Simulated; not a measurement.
# Bi2O2Br2, a composed functional: a self-consistent calculation at fixed positions

Program: an electronic-structure code (development build), plane waves with its own PAW datasets. The cell is a known structure type with other elements put in, at an estimated volume. It was generated, and needn't be a real material.

## Input

Lengths are in Å, energies in eV and positions fractional. Keys for the starting density, mixing and convergence are left out.

```yaml
crystal:
  lattice:
    - [3.843077, 0.0, 0.0]
    - [0.0, 3.843077, 0.0]
    - [0.0, 0.0, 6.774714]
  atoms:
    - { symbol: Bi, position: [0.0, 0.5, 0.132] }
    - { symbol: Bi, position: [0.5, 0.0, 0.868] }
    - { symbol: O, position: [0.0, 0.0, 0.0] }
    - { symbol: O, position: [0.5, 0.5, 0.0] }
    - { symbol: Br, position: [0.0, 0.5, 0.667] }
    - { symbol: Br, position: [0.5, 0.0, 0.333] }
kpoints:
  mp_grid: { grid: [5, 5, 3], shift: [0.0, 0.0, 0.0] }
magnetization:
  spin_polarized: false
scf:
  occupations: { method: fermi_dirac, width: 0.0308 }
  lower_state_search: "off"
hamiltonian:
  pseudopotentials: { kind: paw }
  xc: { exchange: { rpw86: 0.35, slater: 0.65 }, correlation: lyp }
basis:
  ecutwfc: 420
```

## Result

- Free energy: -30824.8821 eV per cell, -5137.4803 eV per atom (its zero depends on the PAW datasets)
- Energy extrapolated to zero smearing: -30824.8821 eV per cell
- Valence electrons: 56
- k-points at the start of the run: 12
- Spin: not polarised

Electrons near each atom are the smooth valence density's integral over a sphere (radii in Å: Bi 1.40, O 0.95, Br 1.40). The spheres may overlap, only waves up to 11 Å⁻¹ are summed, and the values aren't ionic charges.

| Atom | Electrons |
|---|---|
| Bi 1 | 13.12 |
| Bi 2 | 13.12 |
| O 3 | 5.91 |
| O 4 | 5.91 |
| Br 5 | 6.19 |
| Br 6 | 6.19 |

Long-wave Fourier components of the smooth valence density, as its integral over the cell times exp(-iG·r), in electrons:

| h k l | d, Å | Re | Im |
|---|---|---|---|
| 0 0 1 | 6.775 | 22.7 | 0.00 |
| 0 0 2 | 3.387 | 4.26 | 0.00 |
| 0 1 1 | 3.343 | 0.00 | 6.88 |
| 0 1 -1 | 3.343 | 0.00 | -6.88 |
| 1 0 1 | 3.343 | 0.00 | -6.88 |
| 1 0 -1 | 3.343 | 0.00 | 6.88 |
| 1 1 0 | 2.717 | -10.3 | 0.00 |
| 1 -1 0 | 2.717 | -10.3 | 0.00 |
| 0 1 2 | 2.541 | 0.00 | 16.3 |
| 0 1 -2 | 2.541 | 0.00 | -16.3 |
| 1 0 2 | 2.541 | 0.00 | -16.3 |
| 1 0 -2 | 2.541 | 0.00 | 16.3 |
| 1 1 1 | 2.522 | 1.22 | 0.00 |
| 1 1 -1 | 2.522 | 1.22 | 0.00 |

This state isn't known to be the ground state.
